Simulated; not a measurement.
# MoKRb2W6, r2SCAN: a self-consistent calculation at fixed positions

Program: an electronic-structure code (development build), plane waves with its own PAW datasets. The cell is disordered. It was generated, and needn't be a real material.

## Input

Lengths are in Å, energies in eV and positions fractional. Keys for the starting density, mixing and convergence are left out.

```yaml
crystal:
  lattice:
    - [6.164006, 1.213348, -0.334982]
    - [-0.113081, 5.950753, 1.317912]
    - [-0.466265, -0.467291, 6.286196]
  atoms:
    - { symbol: Mo, position: [0.16021, 0.593825, 0.767654] }
    - { symbol: K, position: [0.378817, 0.901694, 0.454582] }
    - { symbol: Rb, position: [0.960381, 0.758025, 0.128831] }
    - { symbol: Rb, position: [0.496242, 0.228653, 0.048715] }
    - { symbol: W, position: [0.477134, 0.753524, 0.980756] }
    - { symbol: W, position: [0.846521, 0.925448, 0.546076] }
    - { symbol: W, position: [0.28901, 0.388581, 0.454612] }
    - { symbol: W, position: [0.66645, 0.507293, 0.36999] }
    - { symbol: W, position: [0.970969, 0.222877, 0.233368] }
    - { symbol: W, position: [0.767958, 0.500548, 0.797658] }
kpoints:
  mp_grid: { grid: [3, 3, 3], shift: [0.0, 0.0, 0.0] }
magnetization:
  spin_polarized: false
scf:
  occupations: { method: fermi_dirac }
  lower_state_search: "off"
hamiltonian:
  pseudopotentials: { kind: paw }
  xc: r2scan
basis:
  ecutwfc: 500
```

## Result

- Free energy: -75425.5599 eV per cell, -7542.5560 eV per atom (its zero depends on the PAW datasets)
- Energy extrapolated to zero smearing: -75425.3934 eV per cell
- Valence electrons: 125
- k-points at the start of the run: 14
- Spin: not polarised

Electrons near each atom are the smooth valence density's integral over a sphere (radii in Å: Mo 1.40, K 1.40, Rb 1.40, W 1.40). The spheres may overlap, only waves up to 11 Å⁻¹ are summed, and the values aren't ionic charges.

| Atom | Electrons |
|---|---|
| Mo 1 | 12.75 |
| K 2 | 8.13 |
| Rb 3 | 7.73 |
| Rb 4 | 7.70 |
| W 5 | 12.42 |
| W 6 | 12.12 |
| W 7 | 12.32 |
| W 8 | 12.44 |
| W 9 | 12.43 |
| W 10 | 12.34 |

Long-wave Fourier components of the smooth valence density, as its integral over the cell times exp(-iG·r), in electrons:

| h k l | d, Å | Re | Im |
|---|---|---|---|
| 0 0 1 | 6.168 | -8.53 | -5.23 |
| 1 0 0 | 6.125 | -0.02 | 6.98 |
| 0 1 0 | 5.931 | -22.3 | 9.52 |
| 1 0 -1 | 4.760 | -7.43 | 1.08 |
| 1 1 0 | 4.712 | 2.25 | -3.92 |
| 0 1 1 | 4.693 | -19.0 | -3.69 |
| 1 0 1 | 4.025 | -2.44 | 2.00 |
| 0 1 -1 | 3.952 | 13.2 | 14.8 |
| 1 -1 0 | 3.919 | 4.53 | 3.87 |
| 1 1 1 | 3.758 | -10.2 | -12.3 |
| 1 1 -1 | 3.731 | 11.0 | -4.09 |
| 1 -1 -1 | 3.693 | -16.5 | 8.13 |
| 0 0 2 | 3.084 | 5.59 | 10.1 |
| 2 0 0 | 3.063 | -0.97 | 10.6 |

This state isn't known to be the ground state.
